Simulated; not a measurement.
# Ge2Rh4Ce2, PBE: a self-consistent calculation at fixed positions

Program: an electronic-structure code (development build), plane waves with its own PAW datasets. The cell is disordered. It was generated, and needn't be a real material.

## Input

Lengths are in Å, energies in eV and positions fractional. Keys for the starting density, mixing and convergence are left out.

```yaml
crystal:
  lattice:
    - [5.642261, -0.551773, 0.617482]
    - [-0.767394, 6.236383, -0.478064]
    - [0.346745, -1.237032, 5.045519]
  atoms:
    - { symbol: Ge, position: [0.656444, 0.616807, 0.155467] }
    - { symbol: Ge, position: [0.18143, 0.648131, 0.320394] }
    - { symbol: Rh, position: [0.83854, 0.316996, 0.265816] }
    - { symbol: Rh, position: [0.926876, 0.983929, 0.817527] }
    - { symbol: Ce, position: [0.496954, 0.036899, 0.59906] }
    - { symbol: Ce, position: [0.085495, 0.460516, 0.768794] }
    - { symbol: Rh, position: [0.989103, 0.958395, 0.293954] }
    - { symbol: Rh, position: [0.379591, 0.252454, 0.200159] }
kpoints:
  mp_grid: { grid: [3, 3, 4], shift: [0.0, 0.5, 0.5] }
magnetization:
  spin_polarized: false
scf:
  occupations: { method: fermi_dirac }
  lower_state_search: "off"
hamiltonian:
  pseudopotentials: { kind: paw }
  xc: pbe
basis:
  ecutwfc: 420
```

## Result

- Free energy: -47355.0142 eV per cell, -5919.3768 eV per atom (its zero depends on the PAW datasets)
- Energy extrapolated to zero smearing: -47354.7988 eV per cell
- Valence electrons: 120
- k-points at the start of the run: 18
- Spin: not polarised

Electrons near each atom are the smooth valence density's integral over a sphere (radii in Å: Ge 1.40, Rh 1.40, Ce 1.40). The spheres may overlap, only waves up to 11 Å⁻¹ are summed, and the values aren't ionic charges.

| Atom | Electrons |
|---|---|
| Ge 1 | 12.98 |
| Ge 2 | 13.21 |
| Rh 3 | 16.35 |
| Rh 4 | 16.14 |
| Ce 5 | 9.37 |
| Ce 6 | 9.39 |
| Rh 7 | 16.37 |
| Rh 8 | 16.21 |

Long-wave Fourier components of the smooth valence density, as its integral over the cell times exp(-iG·r), in electrons:

| h k l | d, Å | Re | Im |
|---|---|---|---|
| 0 1 0 | 5.885 | 6.36 | -9.19 |
| 1 0 0 | 5.508 | 22.1 | 4.36 |
| 0 0 1 | 4.895 | 0.83 | -36.3 |
| 0 1 -1 | 4.438 | -0.49 | -17.7 |
| 1 -1 0 | 4.427 | 9.51 | -2.79 |
| 1 -1 1 | 3.982 | 3.42 | -5.62 |
| 1 0 1 | 3.927 | -1.68 | 10.6 |
| 1 1 0 | 3.710 | 12.5 | 11.3 |
| 1 0 -1 | 3.439 | -1.79 | 4.29 |
| 0 1 1 | 3.325 | -8.96 | 12.6 |
| 1 1 -1 | 3.095 | 3.80 | 5.91 |
| 0 2 0 | 2.942 | 8.03 | -2.98 |
| 0 2 -1 | 2.917 | 3.85 | -26.0 |
| 1 -2 1 | 2.898 | -3.75 | -7.68 |

This state isn't known to be the ground state.
